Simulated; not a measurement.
# Hg3NbF6AsK, r2SCAN: a self-consistent calculation at fixed positions

Program: an electronic-structure code (development build), plane waves with its own PAW datasets. The cell is a stack of two films. It was generated, and needn't be a real material.

## Input

Lengths are in Å, energies in eV and positions fractional. Keys for the starting density, mixing and convergence are left out.

```yaml
crystal:
  lattice:
    - [4.567834, 0.115526, 0.0716]
    - [-0.206111, 4.598392, 0.081169]
    - [0.15243, 0.184389, 9.687049]
  atoms:
    - { symbol: Hg, position: [0.01226, 0.18109, 0.302541] }
    - { symbol: Hg, position: [0.003078, 0.683899, 0.112269] }
    - { symbol: Hg, position: [0.541312, 0.695028, 0.304533] }
    - { symbol: Nb, position: [0.512471, 0.176246, 0.101593] }
    - { symbol: F, position: [0.936145, 0.602707, 0.65144] }
    - { symbol: F, position: [0.280919, 0.267473, 0.646927] }
    - { symbol: F, position: [0.314665, 0.63991, 0.472726] }
    - { symbol: F, position: [0.661388, 0.338003, 0.909524] }
    - { symbol: F, position: [0.995658, 0.998127, 0.905537] }
    - { symbol: F, position: [0.752693, 0.078371, 0.54748] }
    - { symbol: As, position: [0.056671, 0.377367, 0.522046] }
    - { symbol: K, position: [0.464903, 0.799018, 0.775123] }
kpoints:
  mp_grid: { grid: [4, 4, 2], shift: [0.0, 0.5, 0.0] }
magnetization:
  spin_polarized: false
scf:
  occupations: { method: fermi_dirac }
  lower_state_search: "off"
hamiltonian:
  pseudopotentials: { kind: paw }
  xc: r2scan
basis:
  ecutwfc: 500
```

## Result

- Free energy: -57309.5430 eV per cell, -4775.7953 eV per atom (its zero depends on the PAW datasets)
- Energy extrapolated to zero smearing: -57309.4496 eV per cell
- Valence electrons: 139
- k-points at the start of the run: 16
- Spin: not polarised

Electrons near each atom are the smooth valence density's integral over a sphere (radii in Å: Hg 1.40, Nb 1.40, F 0.96, As 1.40, K 1.40). The spheres may overlap, only waves up to 11 Å⁻¹ are summed, and the values aren't ionic charges.

| Atom | Electrons |
|---|---|
| Hg 1 | 18.80 |
| Hg 2 | 18.59 |
| Hg 3 | 18.87 |
| Nb 4 | 10.96 |
| F 5 | 6.80 |
| F 6 | 6.83 |
| F 7 | 6.95 |
| F 8 | 6.69 |
| F 9 | 6.65 |
| F 10 | 6.72 |
| As 11 | 16.23 |
| K 12 | 7.84 |

Long-wave Fourier components of the smooth valence density, as its integral over the cell times exp(-iG·r), in electrons:

| h k l | d, Å | Re | Im |
|---|---|---|---|
| 0 0 1 | 9.679 | -11.0 | -25.6 |
| 0 0 2 | 4.839 | -2.76 | -8.03 |
| 0 1 0 | 4.600 | -8.59 | -1.26 |
| 1 0 0 | 4.567 | 17.3 | 0.15 |
| 0 1 1 | 4.215 | 17.1 | 9.18 |
| 1 0 1 | 4.183 | -3.05 | 5.55 |
| 0 1 -1 | 4.097 | 4.60 | 7.65 |
| 1 0 -1 | 4.079 | -6.64 | 13.4 |
| 0 1 2 | 3.397 | -5.31 | -3.05 |
| 1 0 2 | 3.377 | 6.94 | -14.0 |
| 0 1 -2 | 3.275 | -7.43 | -20.5 |
| 1 -1 0 | 3.274 | -1.61 | 18.0 |
| 1 0 -2 | 3.269 | 16.2 | 11.1 |
| 0 0 3 | 3.226 | 1.12 | 12.1 |

This state isn't known to be the ground state.
